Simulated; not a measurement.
# GeSrLi2S4, PBE: a self-consistent calculation at fixed positions

Program: an electronic-structure code (development build), plane waves with its own PAW datasets. The cell is a known structure type with other elements put in, then strained and with its atoms displaced. It was generated, and needn't be a real material.

## Input

Lengths are in Å, energies in eV and positions fractional. Keys for the starting density, mixing and convergence are left out.

```yaml
crystal:
  lattice:
    - [-3.462791, 3.455321, 4.01448]
    - [3.223384, -3.445312, 3.804723]
    - [3.246608, 3.229129, -4.006063]
  atoms:
    - { symbol: Ge, position: [0.993044, 0.024594, 0.002125] }
    - { symbol: Sr, position: [0.482117, 0.530381, 0.036491] }
    - { symbol: Li, position: [0.166255, 0.713881, 0.44722] }
    - { symbol: Li, position: [0.729353, 0.255928, 0.465725] }
    - { symbol: S, position: [0.071026, 0.046452, 0.431618] }
    - { symbol: S, position: [0.994313, 0.365959, 0.994706] }
    - { symbol: S, position: [0.625132, 0.636173, 0.590109] }
    - { symbol: S, position: [0.394876, 0.984008, 0.06604] }
kpoints:
  mp_grid: { grid: [4, 4, 4], shift: [0.5, 0.0, 0.0] }
magnetization:
  spin_polarized: false
scf:
  occupations: { method: cold, width: 0.1465 }
  lower_state_search: "off"
hamiltonian:
  pseudopotentials: { kind: paw }
  xc: pbe
basis:
  ecutwfc: 420
```

## Result

- Free energy: -11865.1693 eV per cell, -1483.1462 eV per atom (its zero depends on the PAW datasets)
- Energy extrapolated to zero smearing: -11865.1693 eV per cell
- Valence electrons: 54
- k-points at the start of the run: 32
- Spin: not polarised

Electrons near each atom are the smooth valence density's integral over a sphere (radii in Å: Ge 1.40, Sr 1.40, Li 1.40, S 1.32). The spheres may overlap, only waves up to 11 Å⁻¹ are summed, and the values aren't ionic charges.

| Atom | Electrons |
|---|---|
| Ge 1 | 13.21 |
| Sr 2 | 8.06 |
| Li 3 | 2.99 |
| Li 4 | 3.23 |
| S 5 | 5.34 |
| S 6 | 5.53 |
| S 7 | 5.38 |
| S 8 | 5.38 |

Long-wave Fourier components of the smooth valence density, as its integral over the cell times exp(-iG·r), in electrons:

| h k l | d, Å | Re | Im |
|---|---|---|---|
| 1 0 -1 | 5.130 | 8.40 | -3.35 |
| 0 1 -1 | 5.074 | 6.67 | -1.27 |
| 1 0 0 | 5.072 | 7.34 | -1.41 |
| 0 1 0 | 4.829 | 7.01 | -1.31 |
| 1 -1 0 | 4.798 | 15.5 | 3.77 |
| 0 0 1 | 4.493 | 14.2 | -3.97 |
| 1 1 -1 | 3.904 | 5.39 | -0.25 |
| 1 -1 1 | 3.337 | 7.22 | 6.60 |
| 1 -1 -1 | 3.225 | 9.22 | 4.11 |
| 2 0 -1 | 3.098 | 17.6 | 12.5 |
| 1 1 -2 | 3.012 | 18.0 | -8.31 |
| 0 2 -1 | 2.963 | 16.7 | 5.00 |
| 1 1 0 | 2.886 | 15.1 | -7.73 |
| 2 -1 0 | 2.866 | 3.61 | 4.38 |

This state isn't known to be the ground state.
